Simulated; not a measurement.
# CoPt2Cr, LDA: a self-consistent calculation at fixed positions

Program: an electronic-structure code (development build), plane waves with its own PAW datasets. The cell is strained, with displaced atoms. It was generated, and needn't be a real material.

## Input

Lengths are in Å, energies in eV and positions fractional. Keys for the starting density, mixing and convergence are left out.

```yaml
crystal:
  lattice:
    - [3.882123, -0.012706, -0.02958]
    - [-0.012706, 3.887078, -0.042096]
    - [-0.029015, -0.041292, 3.823687]
  atoms:
    - { symbol: Co, position: [0.532484, 0.476819, 0.019667] }
    - { symbol: Pt, position: [0.986777, 0.513597, 0.508024] }
    - { symbol: Pt, position: [0.535528, 0.992508, 0.498916] }
    - { symbol: Cr, position: [0.024404, 0.023275, 0.996568] }
kpoints:
  mp_grid: { grid: [5, 5, 5], shift: [0.5, 0.0, 0.0] }
magnetization:
  spin_polarized: false
scf:
  occupations: { method: fermi_dirac }
  lower_state_search: "off"
hamiltonian:
  pseudopotentials: { kind: paw }
  xc: lda
basis:
  ecutwfc: 420
```

## Result

- Free energy: -32875.1880 eV per cell, -8218.7970 eV per atom (its zero depends on the PAW datasets)
- Energy extrapolated to zero smearing: -32875.0465 eV per cell
- Valence electrons: 67
- k-points at the start of the run: 63
- Spin: not polarised

Electrons near each atom are the smooth valence density's integral over a sphere (radii in Å: Co 1.39, Pt 1.40, Cr 1.40). The spheres may overlap, only waves up to 11 Å⁻¹ are summed, and the values aren't ionic charges.

| Atom | Electrons |
|---|---|
| Co 1 | 16.71 |
| Pt 2 | 17.11 |
| Pt 3 | 17.11 |
| Cr 4 | 13.36 |

Long-wave Fourier components of the smooth valence density, as its integral over the cell times exp(-iG·r), in electrons:

| h k l | d, Å | Re | Im |
|---|---|---|---|
| 0 1 0 | 3.886 | -3.20 | -1.89 |
| 1 0 0 | 3.882 | -2.82 | 5.21 |
| 0 0 1 | 3.823 | -1.40 | -0.92 |
| 1 -1 0 | 2.756 | 0.70 | -3.19 |
| 0 1 -1 | 2.755 | -2.92 | -5.44 |
| 1 0 -1 | 2.745 | -3.49 | -4.13 |
| 1 1 0 | 2.737 | 0.72 | -1.52 |
| 1 0 1 | 2.703 | -2.88 | 0.29 |
| 0 1 1 | 2.696 | -3.36 | -3.19 |
| 1 1 -1 | 2.253 | 32.7 | -2.68 |
| 1 -1 1 | 2.240 | 31.5 | -5.74 |
| 1 -1 -1 | 2.231 | 32.1 | -2.97 |
| 1 1 1 | 2.199 | 31.7 | -5.48 |
| 0 2 0 | 1.943 | 26.9 | 0.39 |

This state isn't known to be the ground state.
